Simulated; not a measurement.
# FeO3La, a composed functional: a self-consistent calculation at fixed positions

Program: an electronic-structure code (development build), plane waves with its own PAW datasets. The cell is strained, with displaced atoms. It was generated, and needn't be a real material.

## Input

Lengths are in Å, energies in eV and positions fractional. Keys for the starting density, mixing and convergence are left out.

```yaml
crystal:
  lattice:
    - [3.88218, 0.002529, -0.001723]
    - [0.002529, 3.830428, 0.077344]
    - [-0.001723, 0.077344, 3.828052]
  atoms:
    - { symbol: Fe, position: [0.547063, 0.484272, 0.502875] }
    - { symbol: O, position: [0.527777, 0.494112, 0.958659] }
    - { symbol: O, position: [0.991448, 0.458859, 0.541342] }
    - { symbol: O, position: [0.474692, 0.992316, 0.486884] }
    - { symbol: La, position: [0.962791, 0.03905, 0.95179] }
kpoints:
  mp_grid: { grid: [5, 5, 5], shift: [0.0, 0.0, 0.5] }
magnetization:
  spin_polarized: false
scf:
  occupations: { method: fermi_dirac }
  lower_state_search: "off"
hamiltonian:
  pseudopotentials: { kind: paw }
  xc: { exchange: rpbe, correlation: vwn5 }
basis:
  ecutwfc: 420
```

## Result

- Free energy: -12572.4797 eV per cell, -2514.4959 eV per atom (its zero depends on the PAW datasets)
- Energy extrapolated to zero smearing: -12572.3933 eV per cell
- Valence electrons: 45
- k-points at the start of the run: 63
- Spin: not polarised

Electrons near each atom are the smooth valence density's integral over a sphere (radii in Å: Fe 1.40, O 0.95, La 1.40). The spheres may overlap, only waves up to 11 Å⁻¹ are summed, and the values aren't ionic charges.

| Atom | Electrons |
|---|---|
| Fe 1 | 17.30 |
| O 2 | 5.81 |
| O 3 | 5.86 |
| O 4 | 5.75 |
| La 5 | 8.31 |

Long-wave Fourier components of the smooth valence density, as the integral over the cell of the density times exp(-iG·r), in electrons:

| h k l | d, Å | Re | Im |
|---|---|---|---|
| 1 0 0 | 3.882 | -11.6 | 5.44 |
| 0 1 0 | 3.828 | -12.0 | -3.91 |
| 0 0 1 | 3.826 | -12.4 | 4.15 |
| 0 1 1 | 2.762 | 10.2 | -0.76 |
| 1 1 0 | 2.728 | 9.95 | -4.96 |
| 1 0 -1 | 2.726 | 10.1 | -2.40 |
| 1 -1 0 | 2.724 | 8.66 | -3.07 |
| 1 0 1 | 2.724 | 8.85 | -0.03 |
| 0 1 -1 | 2.653 | 8.62 | 2.70 |
| 1 1 1 | 2.251 | 3.45 | 4.33 |
| 1 -1 -1 | 2.250 | 3.74 | 2.54 |
| 1 1 -1 | 2.192 | 2.41 | 2.01 |
| 1 -1 1 | 2.189 | 2.98 | 4.36 |
| 2 0 0 | 1.941 | 16.4 | -3.78 |

This state isn't known to be the ground state. Spin polarisation was switched off, and a magnetic state may lie much lower.
